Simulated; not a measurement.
# Te2B4C4, a composed functional: a self-consistent calculation at fixed positions

Program: an electronic-structure code (development build), plane waves with its own PAW datasets. The cell is a known structure type with other elements put in, at an estimated volume. It was generated, and needn't be a real material.

## Input

Lengths are in Å, energies in eV and positions fractional. Keys for the starting density, mixing and convergence are left out.

```yaml
crystal:
  lattice:
    - [5.553729, 0.0, 0.0]
    - [0.0, 5.553729, 0.0]
    - [0.0, 0.0, 3.676666]
  atoms:
    - { symbol: Te, position: [0.0, 0.0, 0.0] }
    - { symbol: Te, position: [0.5, 0.5, 0.0] }
    - { symbol: B, position: [0.3626, 0.8626, 0.5] }
    - { symbol: B, position: [0.1374, 0.3626, 0.5] }
    - { symbol: B, position: [0.6374, 0.1374, 0.5] }
    - { symbol: B, position: [0.8626, 0.6374, 0.5] }
    - { symbol: C, position: [0.162, 0.662, 0.5] }
    - { symbol: C, position: [0.338, 0.162, 0.5] }
    - { symbol: C, position: [0.838, 0.338, 0.5] }
    - { symbol: C, position: [0.662, 0.838, 0.5] }
kpoints:
  mp_grid: { grid: [2, 2, 3], shift: [0, 0, 0] }
magnetization:
  spin_polarized: false
scf:
  occupations: { method: fermi_dirac }
hamiltonian:
  pseudopotentials: { kind: paw }
  xc:
    exchange: pbe
    correlation: pbe
    exx: [{ coeff: 0.293, omega: 0.791 }, { coeff: 0.048 }]
basis:
  ecutwfc: 420
```

## Result

The hybrid ran on the mesh above. Its free energy and density were then corrected to a 3×3×5 mesh, by adding the change that a PBE run showed between the two meshes.

- Free energy: -15586.8616 eV per cell, -1558.6862 eV per atom (its zero depends on the PAW datasets)
- Valence electrons: 60
- k-points at the start of the run: 6
- Spin: not polarised

Electrons near each atom are the smooth valence density's integral over a sphere (radii in Å: Te 1.40, B 1.15, C 1.06). The spheres may overlap, only waves up to 11 Å⁻¹ are summed, and the values aren't ionic charges.

| Atom | Electrons |
|---|---|
| Te 1 | 13.92 |
| Te 2 | 13.92 |
| B 3 | 3.42 |
| B 4 | 3.42 |
| B 5 | 3.42 |
| B 6 | 3.42 |
| C 7 | 4.06 |
| C 8 | 4.06 |
| C 9 | 4.06 |
| C 10 | 4.06 |

Long-wave Fourier components of the smooth valence density, as its integral over the cell times exp(-iG·r), in electrons:

| h k l | d, Å | Re | Im |
|---|---|---|---|
| 1 1 0 | 3.927 | 16.3 | 0.00 |
| 1 -1 0 | 3.927 | 16.3 | 0.00 |
| 0 0 1 | 3.677 | 3.52 | 0.00 |
| 0 2 0 | 2.777 | 12.7 | 0.00 |
| 2 0 0 | 2.777 | 12.7 | 0.00 |
| 1 1 1 | 2.684 | 20.9 | 0.00 |
| 1 1 -1 | 2.684 | 20.9 | 0.00 |
| 1 -1 1 | 2.684 | 20.9 | 0.00 |
| 1 -1 -1 | 2.684 | 20.9 | 0.00 |
| 1 2 0 | 2.484 | -2.95 | 0.00 |
| 1 -2 0 | 2.484 | 2.95 | 0.00 |
| 2 1 0 | 2.484 | 2.95 | 0.00 |
| 2 -1 0 | 2.484 | -2.95 | 0.00 |
| 0 2 1 | 2.216 | 16.9 | 0.00 |

This state isn't known to be the ground state.
